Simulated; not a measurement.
# Fe4C4O12, PBE +U: a self-consistent calculation at fixed positions

Program: an electronic-structure code (development build), plane waves with its own PAW datasets. The cell matches entry 9014204 of the Crystallography Open Database, at 1.046 times its volume per atom.

## Input

Lengths are in Å, energies in eV and positions fractional. Keys for the starting density, mixing and convergence are left out.

```yaml
crystal:
  lattice:
    - [2.21176802, 1.27696868, 4.26993033]
    - [-4.42353605, 2.55393737, 8.53986067]
    - [0.0, -2.55392722, 4.26993033]
  atoms:
    - { symbol: Fe, position: [0.0, 0.0, 0.0] }
    - { symbol: Fe, position: [0.0, 0.5, 0.0] }
    - { symbol: Fe, position: [0.5, 0.25, 0.5] }
    - { symbol: Fe, position: [0.5, 0.75, 0.5] }
    - { symbol: C, position: [0.25, 0.125, 0.25] }
    - { symbol: C, position: [0.25, 0.625, 0.25] }
    - { symbol: C, position: [0.75, 0.375, 0.75] }
    - { symbol: C, position: [0.75, 0.875, 0.75] }
    - { symbol: O, position: [0.5401, 0.47995, 0.25] }
    - { symbol: O, position: [0.5401, 0.97995, 0.25] }
    - { symbol: O, position: [0.25, 0.27005, 0.9599] }
    - { symbol: O, position: [0.25, 0.77005, 0.9599] }
    - { symbol: O, position: [0.9599, 0.125, 0.5401] }
    - { symbol: O, position: [0.9599, 0.625, 0.5401] }
    - { symbol: O, position: [0.4599, 0.02005, 0.75] }
    - { symbol: O, position: [0.4599, 0.52005, 0.75] }
    - { symbol: O, position: [0.75, 0.22995, 0.0401] }
    - { symbol: O, position: [0.75, 0.72995, 0.0401] }
    - { symbol: O, position: [0.0401, 0.375, 0.4599] }
    - { symbol: O, position: [0.0401, 0.875, 0.4599] }
kpoints:
  mp_grid: { grid: [5, 3, 5], shift: [0.0, 0.5, 0.0] }
magnetization:
  spin_polarized: true
scf:
  occupations: { method: fermi_dirac }
hamiltonian:
  pseudopotentials: { kind: paw }
  xc: pbe
  hubbard:
    projectors: all-electron-ortho-atomic
    sites: [{ species: Fe, l: d, u_eff: 1.44 }]
basis:
  ecutwfc: 420
```

## Result

- Free energy: -25720.8235 eV per cell, -1286.0412 eV per atom (its zero depends on the PAW datasets)
- Energy extrapolated to zero smearing: -25720.8227 eV per cell
- Valence electrons: 152
- k-points at the start of the run: 24
- Spin: collinear, with every site's spin moment under 0.01 μB

Electrons near each atom are the smooth valence density's integral over a sphere (radii in Å: Fe 1.40, C 1.06, O 0.95). The spheres may overlap, only waves up to 11 Å⁻¹ are summed, and the values aren't ionic charges.

| Atom | Electrons |
|---|---|
| Fe 1 | 17.15 |
| Fe 2 | 17.15 |
| Fe 3 | 17.15 |
| Fe 4 | 17.15 |
| C 5 | 6.03 |
| C 6 | 6.03 |
| C 7 | 6.03 |
| C 8 | 6.03 |
| O 9 | 6.08 |
| O 10 | 6.08 |
| O 11 | 6.08 |
| O 12 | 6.08 |
| O 13 | 6.08 |
| O 14 | 6.08 |
| O 15 | 6.08 |
| O 16 | 6.08 |
| O 17 | 6.08 |
| O 18 | 6.08 |
| O 19 | 6.08 |
| O 20 | 6.08 |

Long-wave Fourier components of the smooth valence density, as its integral over the cell times exp(-iG·r), in electrons:

| h k l | d, Å | Re | Im |
|---|---|---|---|
| 1 2 0 | 3.288 | 29.7 | 0.00 |
| 0 2 1 | 3.288 | 29.7 | 0.00 |
| 1 0 1 | 3.288 | 29.7 | 0.00 |
| 1 4 1 | 2.457 | 54.2 | 0.00 |
| 2 2 1 | 2.457 | 54.2 | 0.00 |
| 1 2 2 | 2.457 | 54.2 | 0.00 |
| 1 0 -1 | 2.212 | 23.6 | 0.00 |
| 0 2 -1 | 2.212 | 23.6 | 0.00 |
| 1 -2 0 | 2.212 | 23.6 | 0.00 |
| 2 4 2 | 2.135 | -8.58 | 0.00 |
| 1 4 0 | 1.964 | -28.6 | 0.00 |
| 0 4 1 | 1.964 | 28.6 | 0.00 |
| 2 2 0 | 1.964 | 28.6 | 0.00 |
| 0 2 2 | 1.964 | -28.6 | 0.00 |

This state isn't known to be the ground state.
